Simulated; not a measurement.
# Mg2Sb2Ca, PBE: a self-consistent calculation at fixed positions

Program: an electronic-structure code (development build), plane waves with its own PAW datasets. The cell is disordered. It was generated, and needn't be a real material.

## Input

Lengths are in Å, energies in eV and positions fractional. Keys for the starting density, mixing and convergence are left out.

```yaml
crystal:
  lattice:
    - [5.2476, 0.656247, 0.460508]
    - [0.581381, 5.837014, -0.441206]
    - [0.032181, -0.070746, 4.688658]
  atoms:
    - { symbol: Mg, position: [0.816721, 0.974204, 0.613616] }
    - { symbol: Mg, position: [0.039115, 0.555201, 0.937392] }
    - { symbol: Sb, position: [0.197695, 0.228989, 0.409529] }
    - { symbol: Sb, position: [0.308119, 0.936136, 0.877506] }
    - { symbol: Ca, position: [0.619967, 0.512692, 0.440034] }
kpoints:
  mp_grid: { grid: [4, 3, 4], shift: [0.0, 0.0, 0.5] }
magnetization:
  spin_polarized: false
scf:
  occupations: { method: fermi_dirac }
  lower_state_search: "off"
hamiltonian:
  pseudopotentials: { kind: paw }
  xc: pbe
basis:
  ecutwfc: 420
```

## Result

- Free energy: -18633.5109 eV per cell, -3726.7022 eV per atom (its zero depends on the PAW datasets)
- Energy extrapolated to zero smearing: -18633.4510 eV per cell
- Valence electrons: 60
- k-points at the start of the run: 24
- Spin: not polarised

Electrons near each atom are the smooth valence density's integral over a sphere (radii in Å: Mg 1.40, Sb 1.40, Ca 1.40). The spheres may overlap, only waves up to 11 Å⁻¹ are summed, and the values aren't ionic charges.

| Atom | Electrons |
|---|---|
| Mg 1 | 8.87 |
| Mg 2 | 8.90 |
| Sb 3 | 13.21 |
| Sb 4 | 13.17 |
| Ca 5 | 8.47 |

Long-wave Fourier components of the smooth valence density, as the integral over the cell of the density times exp(-iG·r), in electrons:

| h k l | d, Å | Re | Im |
|---|---|---|---|
| 0 1 0 | 5.710 | 5.62 | -2.52 |
| 1 0 0 | 5.152 | 5.78 | -11.9 |
| 0 0 1 | 4.640 | -6.99 | 7.77 |
| 1 1 0 | 4.339 | -9.72 | -9.28 |
| 0 1 -1 | 3.816 | 9.67 | 2.14 |
| 1 0 1 | 3.661 | 2.65 | -7.56 |
| 1 -1 0 | 3.459 | 4.35 | -3.56 |
| 0 1 1 | 3.419 | -10.5 | 22.0 |
| 1 0 -1 | 3.268 | 4.15 | -11.5 |
| 1 1 1 | 3.186 | -6.75 | 1.44 |
| 1 1 -1 | 3.152 | 0.10 | -2.89 |
| 1 -1 1 | 2.988 | -24.7 | -18.6 |
| 0 2 0 | 2.855 | 14.8 | 0.86 |
| 1 2 0 | 2.775 | 0.34 | 4.78 |

This state isn't known to be the ground state.
